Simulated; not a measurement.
# K2Zn2Sb2, a composed functional: a self-consistent calculation at fixed positions

Program: an electronic-structure code (development build), plane waves with its own PAW datasets. The cell is strained, with displaced atoms. It was generated, and needn't be a real material.

## Input

Lengths are in Å, energies in eV and positions fractional. Keys for the starting density, mixing and convergence are left out.

```yaml
crystal:
  lattice:
    - [4.60574, 0.044279, 0.018247]
    - [-2.264523, 3.851745, 0.039779]
    - [0.0422, 0.130595, 10.55017]
  atoms:
    - { symbol: K, position: [0.983889, 0.021168, 0.9865] }
    - { symbol: K, position: [0.953325, 0.949629, 0.493896] }
    - { symbol: Zn, position: [0.413547, 0.720379, 0.748082] }
    - { symbol: Zn, position: [0.626023, 0.348306, 0.240273] }
    - { symbol: Sb, position: [0.30113, 0.648202, 0.230165] }
    - { symbol: Sb, position: [0.613927, 0.329898, 0.753974] }
kpoints:
  mp_grid: { grid: [5, 5, 2], shift: [0.0, 0.5, 0.5] }
magnetization:
  spin_polarized: false
scf:
  occupations: { method: fermi_dirac, width: 0.0541 }
  lower_state_search: "off"
hamiltonian:
  pseudopotentials: { kind: paw }
  xc: { exchange: rpbe, correlation: lyp }
basis:
  ecutwfc: 420
```

## Result

- Free energy: -22716.6586 eV per cell, -3786.1098 eV per atom (its zero depends on the PAW datasets)
- Energy extrapolated to zero smearing: -22716.6586 eV per cell
- Valence electrons: 72
- k-points at the start of the run: 25
- Spin: not polarised

Electrons near each atom are the smooth valence density's integral over a sphere (radii in Å: K 1.40, Zn 1.40, Sb 1.40). The spheres may overlap, only waves up to 11 Å⁻¹ are summed, and the values aren't ionic charges.

| Atom | Electrons |
|---|---|
| K 1 | 7.86 |
| K 2 | 7.83 |
| Zn 3 | 11.42 |
| Zn 4 | 11.26 |
| Sb 5 | 13.25 |
| Sb 6 | 13.36 |

Long-wave Fourier components of the smooth valence density, as the integral over the cell of the density times exp(-iG·r), in electrons:

| h k l | d, Å | Re | Im |
|---|---|---|---|
| 0 0 1 | 10.547 | 2.70 | 0.51 |
| 0 0 2 | 5.274 | -31.3 | -2.24 |
| 1 0 0 | 3.992 | -14.6 | 1.07 |
| 1 -1 0 | 3.925 | -1.41 | -0.91 |
| 0 1 0 | 3.872 | -7.05 | 1.85 |
| 1 0 1 | 3.758 | -6.08 | -7.52 |
| 1 0 -1 | 3.710 | 4.57 | 4.01 |
| 1 -1 -1 | 3.686 | -1.78 | -0.68 |
| 1 -1 1 | 3.671 | -0.30 | 3.98 |
| 0 1 1 | 3.665 | -0.09 | 2.67 |
| 0 1 -1 | 3.606 | -1.76 | -7.37 |
| 0 0 3 | 3.516 | -5.83 | -0.03 |
| 1 0 2 | 3.213 | 31.8 | 5.50 |
| 0 1 2 | 3.159 | 28.2 | 3.45 |

This state isn't known to be the ground state.
